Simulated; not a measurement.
# Al4Ag4, PBE: a self-consistent calculation at fixed positions

Program: an electronic-structure code (development build), plane waves with its own PAW datasets. The cell is strained, with displaced atoms. It was generated, and needn't be a real material.

## Input

Lengths are in Å, energies in eV and positions fractional. Keys for the starting density, mixing and convergence are left out.

```yaml
crystal:
  lattice:
    - [4.530524, 2.612604, -0.033519]
    - [-1.50311, 2.600368, 0.00265]
    - [1.455708, 0.848637, 9.07784]
  atoms:
    - { symbol: Al, position: [0.131007, 0.490134, 0.106369] }
    - { symbol: Al, position: [0.584293, 0.966576, 0.120013] }
    - { symbol: Al, position: [0.354729, 0.87361, 0.832918] }
    - { symbol: Al, position: [0.885512, 0.555543, 0.87314] }
    - { symbol: Ag, position: [0.206056, 0.920447, 0.613608] }
    - { symbol: Ag, position: [0.595524, 0.43259, 0.603338] }
    - { symbol: Ag, position: [0.367395, 0.483957, 0.354112] }
    - { symbol: Ag, position: [0.946625, 0.081655, 0.392446] }
kpoints:
  mp_grid: { grid: [4, 6, 2], shift: [0.0, 0.0, 0.0] }
magnetization:
  spin_polarized: false
scf:
  occupations: { method: fermi_dirac, width: 0.0116 }
  lower_state_search: "off"
hamiltonian:
  pseudopotentials: { kind: paw }
  xc: pbe
basis:
  ecutwfc: 420
```

## Result

- Free energy: -32510.1340 eV per cell, -4063.7667 eV per atom (its zero depends on the PAW datasets)
- Energy extrapolated to zero smearing: -32510.1329 eV per cell
- Valence electrons: 88
- k-points at the start of the run: 28
- Spin: not polarised

Electrons near each atom are the smooth valence density's integral over a sphere (radii in Å: Al 1.40, Ag 1.40). The spheres may overlap, only waves up to 11 Å⁻¹ are summed, and the values aren't ionic charges.

| Atom | Electrons |
|---|---|
| Al 1 | 1.98 |
| Al 2 | 1.97 |
| Al 3 | 2.25 |
| Al 4 | 1.98 |
| Ag 5 | 18.39 |
| Ag 6 | 18.28 |
| Ag 7 | 18.26 |
| Ag 8 | 18.17 |

Long-wave Fourier components of the smooth valence density, as its integral over the cell times exp(-iG·r), in electrons:

| h k l | d, Å | Re | Im |
|---|---|---|---|
| 0 0 1 | 9.088 | -46.3 | -2.18 |
| 1 0 0 | 5.148 | -4.65 | -13.8 |
| 1 0 1 | 4.862 | 0.88 | 1.55 |
| 0 0 2 | 4.544 | 5.51 | -0.29 |
| 1 0 -1 | 4.175 | 3.30 | 12.4 |
| 1 0 2 | 3.750 | 2.87 | 16.3 |
| 1 0 -2 | 3.143 | 3.14 | -6.92 |
| 0 0 3 | 3.030 | 27.6 | 5.74 |
| 0 1 0 | 3.003 | -2.13 | -5.92 |
| 0 1 1 | 2.853 | -6.13 | 8.53 |
| 0 1 -1 | 2.850 | 5.50 | 2.05 |
| 1 0 3 | 2.839 | -0.95 | -23.6 |
| 2 0 1 | 2.600 | 20.7 | -8.06 |
| 1 -1 0 | 2.596 | 18.5 | -4.50 |

This state isn't known to be the ground state.
